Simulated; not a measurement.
# Cd2Cu2F8, r2SCAN: a self-consistent calculation at fixed positions

Program: an electronic-structure code (development build), plane waves with its own PAW datasets. The cell is strained, with displaced atoms. It was generated, and needn't be a real material.

## Input

Lengths are in Å, energies in eV and positions fractional. Keys for the starting density, mixing and convergence are left out.

```yaml
crystal:
  lattice:
    - [0.075464, 5.304725, 0.113364]
    - [5.390472, 0.075464, 0.189859]
    - [2.549096, 2.580305, -5.141821]
  atoms:
    - { symbol: Cd, position: [0.256178, 0.255223, 0.487568] }
    - { symbol: Cd, position: [0.755448, 0.748737, 0.489534] }
    - { symbol: Cu, position: [0.508709, 0.001823, 0.99742] }
    - { symbol: Cu, position: [0.005501, 0.494298, 0.004923] }
    - { symbol: F, position: [0.807795, 0.320839, 0.746645] }
    - { symbol: F, position: [0.310884, 0.444324, 0.747807] }
    - { symbol: F, position: [0.438744, 0.945134, 0.746288] }
    - { symbol: F, position: [0.931244, 0.805975, 0.750492] }
    - { symbol: F, position: [0.686768, 0.550305, 0.253916] }
    - { symbol: F, position: [0.184769, 0.680385, 0.256325] }
    - { symbol: F, position: [0.044318, 0.189995, 0.253339] }
    - { symbol: F, position: [0.552857, 0.04982, 0.260031] }
kpoints:
  mp_grid: { grid: [4, 4, 4], shift: [0.0, 0.0, 0.5] }
magnetization:
  spin_polarized: false
scf:
  occupations: { method: fermi_dirac }
  lower_state_search: "off"
hamiltonian:
  pseudopotentials: { kind: paw }
  xc: r2scan
basis:
  ecutwfc: 500
```

## Result

- Free energy: -36278.3662 eV per cell, -3023.1972 eV per atom (its zero depends on the PAW datasets)
- Energy extrapolated to zero smearing: -36278.2397 eV per cell
- Valence electrons: 134
- k-points at the start of the run: 32
- Spin: not polarised

Electrons near each atom are the smooth valence density's integral over a sphere (radii in Å: Cd 1.40, Cu 1.40, F 0.96). The spheres may overlap, only waves up to 11 Å⁻¹ are summed, and the values aren't ionic charges.

| Atom | Electrons |
|---|---|
| Cd 1 | 18.47 |
| Cd 2 | 18.50 |
| Cu 3 | 18.67 |
| Cu 4 | 18.93 |
| F 5 | 6.71 |
| F 6 | 6.72 |
| F 7 | 6.72 |
| F 8 | 6.70 |
| F 9 | 6.73 |
| F 10 | 6.71 |
| F 11 | 6.73 |
| F 12 | 6.75 |

Long-wave Fourier components of the smooth valence density, as its integral over the cell times exp(-iG·r), in electrons:

| h k l | d, Å | Re | Im |
|---|---|---|---|
| 0 0 1 | 5.280 | -1.46 | -2.63 |
| 0 1 0 | 4.933 | -1.58 | -0.70 |
| 1 0 0 | 4.816 | -0.11 | 1.03 |
| 0 1 1 | 4.665 | 0.00 | -0.07 |
| 1 0 1 | 4.662 | 0.18 | -0.86 |
| 1 1 1 | 3.825 | -8.36 | 1.04 |
| 1 -1 0 | 3.727 | -9.19 | 1.01 |
| 1 1 0 | 3.220 | -57.9 | 2.14 |
| 1 -1 1 | 3.073 | -54.7 | 1.13 |
| 0 1 -1 | 3.043 | 0.90 | -1.21 |
| 1 -1 -1 | 3.018 | -56.0 | 3.33 |
| 1 0 -1 | 2.989 | 0.53 | 1.32 |
| 1 1 2 | 2.989 | -55.6 | -1.18 |
| 1 0 2 | 2.879 | 0.13 | -1.71 |

This state isn't known to be the ground state.
